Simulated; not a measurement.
# IrNa4As2, a composed functional: a self-consistent calculation at fixed positions

Program: an electronic-structure code (development build), plane waves with its own PAW datasets. The cell is a known structure type with other elements put in, at an estimated volume. It was generated, and needn't be a real material.

## Input

Lengths are in Å, energies in eV and positions fractional. Keys for the starting density, mixing and convergence are left out.

```yaml
crystal:
  lattice:
    - [2.827293, 4.897015, 0.0]
    - [-2.827293, 4.897015, 0.0]
    - [-2.827293, 1.632335, 8.952849]
  atoms:
    - { symbol: Ir, position: [0.0, 0.0, 0.0] }
    - { symbol: Na, position: [0.3921, 0.2158, 0.1763] }
    - { symbol: Na, position: [0.6079, 0.7842, 0.8237] }
    - { symbol: As, position: [0.0884, 0.8232, 0.2652] }
    - { symbol: As, position: [0.9116, 0.1768, 0.7348] }
    - { symbol: Na, position: [0.208, 0.584, 0.624] }
    - { symbol: Na, position: [0.792, 0.416, 0.376] }
kpoints:
  mp_grid: { grid: [4, 4, 2], shift: [0.0, 0.0, 0.5] }
magnetization:
  spin_polarized: false
scf:
  occupations: { method: fermi_dirac }
  lower_state_search: "off"
hamiltonian:
  pseudopotentials: { kind: paw }
  xc: { exchange: { rpbe: 0.64, pbe: 0.36 }, correlation: pbe }
basis:
  ecutwfc: 420
```

## Result

- Free energy: -27616.7333 eV per cell, -3945.2476 eV per atom (its zero depends on the PAW datasets)
- Energy extrapolated to zero smearing: -27616.6535 eV per cell
- Valence electrons: 83
- k-points at the start of the run: 10
- Spin: not polarised

Electrons near each atom are the smooth valence density's integral over a sphere (radii in Å: Ir 1.40, Na 1.40, As 1.40). The spheres may overlap, only waves up to 11 Å⁻¹ are summed, and the values aren't ionic charges.

| Atom | Electrons |
|---|---|
| Ir 1 | 15.77 |
| Na 2 | 8.14 |
| Na 3 | 8.14 |
| As 4 | 14.00 |
| As 5 | 14.00 |
| Na 6 | 8.15 |
| Na 7 | 8.15 |

Long-wave Fourier components of the smooth valence density, as its integral over the cell times exp(-iG·r), in electrons:

| h k l | d, Å | Re | Im |
|---|---|---|---|
| 0 0 1 | 8.953 | 8.89 | 0.00 |
| 0 1 1 | 4.818 | 27.4 | 0.00 |
| 1 0 0 | 4.818 | 27.4 | 0.00 |
| 1 1 0 | 4.818 | 27.4 | 0.00 |
| 0 1 0 | 4.601 | 14.6 | 0.00 |
| 1 0 -1 | 4.601 | 14.6 | 0.00 |
| 1 1 1 | 4.601 | 14.6 | 0.00 |
| 0 0 2 | 4.476 | -19.7 | 0.00 |
| 0 1 2 | 3.957 | -8.06 | 0.00 |
| 1 0 1 | 3.957 | -8.05 | 0.00 |
| 1 1 -1 | 3.957 | -8.05 | 0.00 |
| 0 1 -1 | 3.619 | 18.1 | 0.00 |
| 1 0 -2 | 3.619 | 18.1 | 0.00 |
| 1 1 2 | 3.619 | 18.1 | 0.00 |

This state isn't known to be the ground state.
